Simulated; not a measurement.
# K3F6Pd, a composed functional: a self-consistent calculation at fixed positions

Program: an electronic-structure code (development build), plane waves with its own PAW datasets. The cell is a slab in vacuum. It was generated, and needn't be a real material.

## Input

Lengths are in Å, energies in eV and positions fractional. Keys for the starting density, mixing and convergence are left out.

```yaml
crystal:
  lattice:
    - [6.077454, 0.0, 0.0]
    - [3.000778, -5.279416, 0.0]
    - [0.0, 0.0, 15.883147]
  atoms:
    - { symbol: K, position: [0.692339, 0.705005, 0.18935] }
    - { symbol: F, position: [0.503024, 0.522668, 0.275811] }
    - { symbol: F, position: [0.339271, 0.896246, 0.104432] }
    - { symbol: F, position: [0.879118, 0.901171, 0.099847] }
    - { symbol: F, position: [0.065984, 0.525262, 0.273202] }
    - { symbol: F, position: [0.886374, 0.331716, 0.105532] }
    - { symbol: F, position: [0.510401, 0.070754, 0.276545] }
    - { symbol: Pd, position: [0.036245, 0.048696, 0.036116] }
    - { symbol: K, position: [0.350409, 0.362859, 0.111818] }
    - { symbol: K, position: [0.017721, 0.052447, 0.26958] }
kpoints:
  mp_grid: { grid: [4, 4, 1], shift: [0.5, 0.5, 0.0] }
magnetization:
  spin_polarized: false
scf:
  occupations: { method: fermi_dirac, width: 0.0851 }
  lower_state_search: "off"
hamiltonian:
  pseudopotentials: { kind: paw }
  xc:
    exchange: { pbe: { weight: 1.0, kappa: 1.103, mu: 0.2418 } }
    correlation: pbe
basis:
  ecutwfc: 420
```

## Result

- Free energy: -16500.8708 eV per cell, -1650.0871 eV per atom (its zero depends on the PAW datasets)
- Energy extrapolated to zero smearing: -16500.6748 eV per cell
- Valence electrons: 87
- k-points at the start of the run: 8
- Spin: not polarised

Electrons near each atom are the smooth valence density's integral over a sphere (radii in Å: K 1.40, F 0.96, Pd 1.40). The spheres may overlap, only waves up to 11 Å⁻¹ are summed, and the values aren't ionic charges.

| Atom | Electrons |
|---|---|
| K 1 | 8.04 |
| F 2 | 6.54 |
| F 3 | 6.71 |
| F 4 | 6.72 |
| F 5 | 6.55 |
| F 6 | 6.74 |
| F 7 | 6.55 |
| Pd 8 | 17.63 |
| K 9 | 7.79 |
| K 10 | 7.78 |

Long-wave Fourier components of the smooth valence density, as its integral over the cell times exp(-iG·r), in electrons:

| h k l | d, Å | Re | Im |
|---|---|---|---|
| 0 0 1 | 15.883 | 39.1 | -59.8 |
| 0 0 2 | 7.942 | -11.5 | -32.1 |
| 0 0 3 | 5.294 | 6.12 | -6.83 |
| 1 0 0 | 5.284 | 14.1 | -2.01 |
| 0 1 0 | 5.279 | 14.8 | -4.06 |
| 1 1 0 | 5.251 | 10.4 | -8.94 |
| 1 0 1 | 5.013 | 16.4 | -3.82 |
| 1 0 -1 | 5.013 | 14.9 | -0.25 |
| 0 1 1 | 5.010 | 15.9 | -5.92 |
| 0 1 -1 | 5.010 | 16.0 | -1.42 |
| 1 1 1 | 4.986 | 9.04 | -9.44 |
| 1 1 -1 | 4.986 | 14.3 | -9.47 |
| 1 0 2 | 4.399 | 16.9 | -11.9 |
| 1 0 -2 | 4.399 | 14.1 | 2.81 |

This state isn't known to be the ground state.
